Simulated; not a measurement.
# O10Na2V4, PBE +U: a self-consistent calculation at fixed positions

Program: an electronic-structure code (development build), plane waves with its own PAW datasets. The cell matches entry 1521530 of the Crystallography Open Database, at 1.033 times its volume per atom.

## Input

Lengths are in Å, energies in eV and positions fractional. Keys for the starting density, mixing and convergence are left out.

```yaml
crystal:
  lattice:
    - [11.41927883, 0.0, 0.0]
    - [0.0, 3.65375275, 0.0]
    - [0.0, 0.0, 4.73496839]
  atoms:
    - { symbol: O, position: [0.25, 0.25, 0.987] }
    - { symbol: O, position: [0.75, 0.75, 0.013] }
    - { symbol: O, position: [0.9259, 0.25, 0.014] }
    - { symbol: O, position: [0.5741, 0.25, 0.014] }
    - { symbol: O, position: [0.4259, 0.75, 0.986] }
    - { symbol: O, position: [0.0741, 0.75, 0.986] }
    - { symbol: Na, position: [0.75, 0.25, 0.36] }
    - { symbol: Na, position: [0.25, 0.75, 0.64] }
    - { symbol: V, position: [0.0983, 0.25, 0.1111], spin: 2.0 }
    - { symbol: V, position: [0.4017, 0.25, 0.1111], spin: 2.0 }
    - { symbol: V, position: [0.5983, 0.75, 0.8889], spin: 2.0 }
    - { symbol: V, position: [0.9017, 0.75, 0.8889], spin: -2.0 }
    - { symbol: O, position: [0.1116, 0.25, 0.458] }
    - { symbol: O, position: [0.3884, 0.25, 0.458] }
    - { symbol: O, position: [0.6116, 0.75, 0.542] }
    - { symbol: O, position: [0.8884, 0.75, 0.542] }
kpoints:
  mp_grid: { grid: [2, 5, 4], shift: [0.0, 0.5, 0.5] }
magnetization:
  spin_polarized: true
scf:
  occupations: { method: fermi_dirac }
hamiltonian:
  pseudopotentials: { kind: paw }
  xc: pbe
  hubbard:
    projectors: all-electron-ortho-atomic
    sites: [{ species: V, l: d, u_eff: 6.71 }]
basis:
  ecutwfc: 420
```

## Result

- Free energy: -20282.9052 eV per cell, -1267.6816 eV per atom (its zero depends on the PAW datasets)
- Energy extrapolated to zero smearing: -20282.9051 eV per cell
- Valence electrons: 130
- k-points at the start of the run: 12
- Spin: collinear
- Total spin moment of the cell: about 2.0 μB

Electrons near each atom are the smooth valence density's integral over a sphere (radii in Å: O 0.95, Na 1.40, V 1.40). The spheres may overlap, only waves up to 11 Å⁻¹ are summed, and the values aren't ionic charges. The spin moments are the program's own, from other spheres that don't overlap.

| Atom | Electrons | Spin moment, μB |
|---|---|---|
| O 1 | 5.77 | -0.08 |
| O 2 | 5.77 | -0.08 |
| O 3 | 5.76 | -0.03 |
| O 4 | 5.77 | -0.04 |
| O 5 | 5.76 | -0.03 |
| O 6 | 5.77 | -0.04 |
| Na 7 | 8.29 | 0.00 |
| Na 8 | 8.29 | 0.00 |
| V 9 | 13.76 | 0.75 |
| V 10 | 13.67 | 0.16 |
| V 11 | 13.75 | 0.75 |
| V 12 | 13.67 | 0.16 |
| O 13 | 5.71 | -0.12 |
| O 14 | 5.67 | -0.05 |
| O 15 | 5.71 | -0.12 |
| O 16 | 5.67 | -0.05 |

Long-wave Fourier components of the smooth valence density, as its integral over the cell times exp(-iG·r), in electrons:

| h k l | d, Å | Re | Im |
|---|---|---|---|
| 2 0 0 | 5.710 | 4.37 | -0.29 |
| 0 0 1 | 4.735 | 33.2 | 0.00 |
| 1 0 1 | 4.374 | -5.08 | -0.12 |
| 1 0 -1 | 4.374 | 5.08 | 0.12 |
| 2 0 1 | 3.645 | 16.9 | 0.00 |
| 2 0 -1 | 3.645 | 16.9 | 0.01 |
| 1 1 0 | 3.480 | -20.1 | -0.11 |
| 1 -1 0 | 3.480 | 20.1 | 0.11 |
| 3 0 1 | 2.967 | -33.5 | 0.02 |
| 3 0 -1 | 2.967 | 33.5 | -0.02 |
| 0 1 1 | 2.893 | -36.1 | 0.00 |
| 0 1 -1 | 2.893 | 36.1 | 0.00 |
| 4 0 0 | 2.855 | -24.0 | -0.21 |
| 1 1 1 | 2.804 | -12.1 | 0.00 |

This state isn't known to be the ground state.
